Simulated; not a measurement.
# Ba2Mg9Nb5, r2SCAN: a self-consistent calculation at fixed positions

Program: an electronic-structure code (development build), plane waves with its own PAW datasets. The cell is disordered. It was generated, and needn't be a real material.

## Input

Lengths are in Å, energies in eV and positions fractional. Keys for the starting density, mixing and convergence are left out.

```yaml
crystal:
  lattice:
    - [5.72171, 0.46067, -1.237306]
    - [-0.497385, 7.064289, -0.371114]
    - [-1.161367, -0.759577, 7.722406]
  atoms:
    - { symbol: Ba, position: [0.346086, 0.750697, 0.542031] }
    - { symbol: Ba, position: [0.277797, 0.029402, 0.054972] }
    - { symbol: Mg, position: [0.387891, 0.34093, 0.896895] }
    - { symbol: Mg, position: [0.781781, 0.021647, 0.078104] }
    - { symbol: Mg, position: [0.53451, 0.152887, 0.669786] }
    - { symbol: Nb, position: [0.029244, 0.472267, 0.017608] }
    - { symbol: Nb, position: [0.754773, 0.371709, 0.207543] }
    - { symbol: Mg, position: [0.982537, 0.491652, 0.556707] }
    - { symbol: Mg, position: [0.963664, 0.227193, 0.727004] }
    - { symbol: Nb, position: [0.46007, 0.665261, 0.196155] }
    - { symbol: Mg, position: [0.546211, 0.38498, 0.451296] }
    - { symbol: Mg, position: [0.82668, 0.861132, 0.792657] }
    - { symbol: Mg, position: [0.586816, 0.645941, 0.905806] }
    - { symbol: Mg, position: [0.904273, 0.736117, 0.228904] }
    - { symbol: Nb, position: [0.749479, 0.953356, 0.463912] }
    - { symbol: Nb, position: [0.149351, 0.180697, 0.385811] }
kpoints:
  mp_grid: { grid: [4, 3, 3], shift: [0.5, 0.0, 0.5] }
magnetization:
  spin_polarized: false
scf:
  occupations: { method: gaussian, width: 0.0345 }
  lower_state_search: "off"
hamiltonian:
  pseudopotentials: { kind: paw }
  xc: r2scan
basis:
  ecutwfc: 500
```

## Result

- Free energy: -52064.4806 eV per cell, -3254.0300 eV per atom (its zero depends on the PAW datasets)
- Energy extrapolated to zero smearing: -52064.4765 eV per cell
- Valence electrons: 175
- k-points at the start of the run: 18
- Spin: not polarised

Electrons near each atom are the smooth valence density's integral over a sphere (radii in Å: Ba 1.40, Mg 1.40, Nb 1.40). The spheres may overlap, only waves up to 11 Å⁻¹ are summed, and the values aren't ionic charges.

| Atom | Electrons |
|---|---|
| Ba 1 | 7.67 |
| Ba 2 | 7.66 |
| Mg 3 | 9.46 |
| Mg 4 | 9.43 |
| Mg 5 | 9.47 |
| Nb 6 | 11.45 |
| Nb 7 | 11.74 |
| Mg 8 | 9.26 |
| Mg 9 | 9.52 |
| Nb 10 | 11.64 |
| Mg 11 | 9.38 |
| Mg 12 | 9.38 |
| Mg 13 | 9.42 |
| Mg 14 | 9.60 |
| Nb 15 | 11.45 |
| Nb 16 | 11.44 |

Long-wave Fourier components of the smooth valence density, as its integral over the cell times exp(-iG·r), in electrons:

| h k l | d, Å | Re | Im |
|---|---|---|---|
| 0 0 1 | 7.251 | 1.82 | -10.3 |
| 0 1 0 | 7.021 | -7.15 | -9.65 |
| 1 0 0 | 5.478 | 0.68 | 23.1 |
| 0 1 -1 | 5.437 | -16.8 | 1.38 |
| 1 0 -1 | 5.405 | -2.90 | 2.55 |
| 0 1 1 | 4.725 | 1.20 | 14.5 |
| 1 1 -1 | 4.443 | 8.97 | 6.69 |
| 1 -1 0 | 4.385 | 11.6 | 13.0 |
| 1 1 0 | 4.255 | -7.48 | 2.80 |
| 1 -1 -1 | 4.138 | 14.8 | 2.44 |
| 1 0 1 | 3.767 | 1.18 | -1.50 |
| 1 0 -2 | 3.697 | -11.4 | -5.32 |
| 0 0 2 | 3.626 | 6.36 | -4.01 |
| 0 2 0 | 3.510 | -3.43 | 3.33 |

This state isn't known to be the ground state.
